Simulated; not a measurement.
# Mn2Sb2Se4Cl2, r2SCAN: a self-consistent calculation at fixed positions

Program: an electronic-structure code (development build), plane waves with its own PAW datasets. The cell is a known structure type with other elements put in, at an estimated volume. It was generated, and needn't be a real material.

## Input

Lengths are in Å, energies in eV and positions fractional. Keys for the starting density, mixing and convergence are left out.

```yaml
crystal:
  lattice:
    - [0.0, 3.880051, 0.0]
    - [6.382452, -1.940026, 0.0]
    - [0.168546, 0.0, -9.656087]
  atoms:
    - { symbol: Mn, position: [0.0, 0.0, 0.5] }
    - { symbol: Sb, position: [0.291, 0.582, 0.8094] }
    - { symbol: Sb, position: [0.709, 0.418, 0.1906] }
    - { symbol: Se, position: [0.924, 0.848, 0.757] }
    - { symbol: Se, position: [0.076, 0.152, 0.243] }
    - { symbol: Cl, position: [0.366, 0.732, 0.4299] }
    - { symbol: Cl, position: [0.634, 0.268, 0.5701] }
    - { symbol: Se, position: [0.36, 0.72, 0.04884] }
    - { symbol: Se, position: [0.64, 0.28, 0.95116] }
    - { symbol: Mn, position: [0.0, 0.0, 0.0] }
kpoints:
  mp_grid: { grid: [5, 3, 2], shift: [0.5, 0.5, 0.5] }
magnetization:
  spin_polarized: false
scf:
  occupations: { method: fermi_dirac, width: 0.0139 }
  lower_state_search: "off"
hamiltonian:
  pseudopotentials: { kind: paw }
  xc: r2scan
basis:
  ecutwfc: 500
```

## Result

- Free energy: -44886.4545 eV per cell, -4488.6455 eV per atom (its zero depends on the PAW datasets)
- Energy extrapolated to zero smearing: -44886.4463 eV per cell
- Valence electrons: 138
- k-points at the start of the run: 15
- Spin: not polarised

Electrons near each atom are the smooth valence density's integral over a sphere (radii in Å: Mn 1.40, Sb 1.40, Se 1.40, Cl 1.28). The spheres may overlap, only waves up to 11 Å⁻¹ are summed, and the values aren't ionic charges.

| Atom | Electrons |
|---|---|
| Mn 1 | 13.86 |
| Sb 2 | 13.06 |
| Sb 3 | 13.06 |
| Se 4 | 15.12 |
| Se 5 | 15.12 |
| Cl 6 | 6.15 |
| Cl 7 | 6.15 |
| Se 8 | 15.14 |
| Se 9 | 15.14 |
| Mn 10 | 14.24 |

Long-wave Fourier components of the smooth valence density, as its integral over the cell times exp(-iG·r), in electrons:

| h k l | d, Å | Re | Im |
|---|---|---|---|
| 0 0 1 | 9.656 | 28.8 | 0.00 |
| 0 1 0 | 6.381 | 14.6 | 0.00 |
| 0 1 1 | 5.367 | -31.5 | 0.00 |
| 0 1 -1 | 5.282 | 9.99 | 0.00 |
| 0 0 2 | 4.828 | 10.4 | 0.00 |
| 0 1 2 | 3.883 | 16.2 | 0.00 |
| 0 1 -2 | 3.818 | 19.7 | 0.00 |
| 1 0 0 | 3.712 | 18.1 | 0.00 |
| 1 -1 0 | 3.712 | 18.1 | 0.00 |
| 1 0 1 | 3.471 | -11.5 | 0.00 |
| 1 -1 -1 | 3.471 | -11.5 | 0.00 |
| 1 0 -1 | 3.459 | -8.71 | 0.00 |
| 1 -1 1 | 3.459 | -8.71 | 0.00 |
| 0 0 3 | 3.219 | -7.76 | 0.00 |

This state isn't known to be the ground state.
